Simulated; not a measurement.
# Bi2Ca4, PBE0: a self-consistent calculation at fixed positions

Program: an electronic-structure code (development build), plane waves with its own PAW datasets. The cell is a known structure type with other elements put in, then strained and with its atoms displaced. It was generated, and needn't be a real material.

## Input

Lengths are in Å, energies in eV and positions fractional. Keys for the starting density, mixing and convergence are left out.

```yaml
crystal:
  lattice:
    - [0.067832, 4.733206, 0.060493]
    - [4.615985, 0.067832, -0.016285]
    - [2.370364, 2.294817, -8.425895]
  atoms:
    - { symbol: Bi, position: [0.099217, 0.120565, 0.74006] }
    - { symbol: Ca, position: [0.686249, 0.664951, 0.672407] }
    - { symbol: Ca, position: [0.370973, 0.343881, 0.361649] }
    - { symbol: Ca, position: [0.474022, 0.967344, 0.029338] }
    - { symbol: Ca, position: [0.062522, 0.507148, 0.998418] }
    - { symbol: Bi, position: [0.903244, 0.898342, 0.311009] }
kpoints:
  mp_grid: { grid: [3, 3, 1], shift: [0, 0, 0] }
magnetization:
  spin_polarized: false
scf:
  occupations: { method: cold, width: 0.0314 }
hamiltonian:
  pseudopotentials: { kind: paw }
  xc: pbe0
basis:
  ecutwfc: 420
```

## Result

The hybrid ran on the mesh above. Its free energy and density were then corrected to a 4×4×2 mesh, by adding the change that a PBE run showed between the two meshes.

- Free energy: -32070.4113 eV per cell, -5345.0685 eV per atom (its zero depends on the PAW datasets)
- Valence electrons: 70
- k-points at the start of the run: 5
- Spin: not polarised

Electrons near each atom are the smooth valence density's integral over a sphere (radii in Å: Bi 1.40, Ca 1.40). The spheres may overlap, only waves up to 11 Å⁻¹ are summed, and the values aren't ionic charges.

| Atom | Electrons |
|---|---|
| Bi 1 | 13.07 |
| Ca 2 | 8.39 |
| Ca 3 | 8.36 |
| Ca 4 | 8.45 |
| Ca 5 | 8.46 |
| Bi 6 | 13.05 |

Long-wave Fourier components of the smooth valence density, as its integral over the cell times exp(-iG·r), in electrons:

| h k l | d, Å | Re | Im |
|---|---|---|---|
| 0 0 1 | 8.446 | 1.92 | 0.47 |
| 1 0 0 | 4.586 | 9.90 | -2.68 |
| 1 0 1 | 4.526 | 2.34 | -2.36 |
| 0 1 1 | 4.460 | 3.94 | -1.05 |
| 0 1 0 | 4.443 | 8.93 | 1.00 |
| 0 0 2 | 4.223 | -9.78 | 4.82 |
| 1 0 -1 | 3.668 | -1.63 | -7.83 |
| 0 1 2 | 3.582 | -5.16 | 2.97 |
| 1 0 2 | 3.577 | -6.60 | 0.29 |
| 0 1 -1 | 3.556 | -2.91 | 2.19 |
| 1 1 1 | 3.352 | 15.5 | -5.90 |
| 1 -1 0 | 3.256 | 17.5 | 1.30 |
| 1 1 0 | 3.130 | -10.9 | 1.04 |
| 1 1 2 | 3.103 | -27.8 | 9.51 |

This state isn't known to be the ground state.
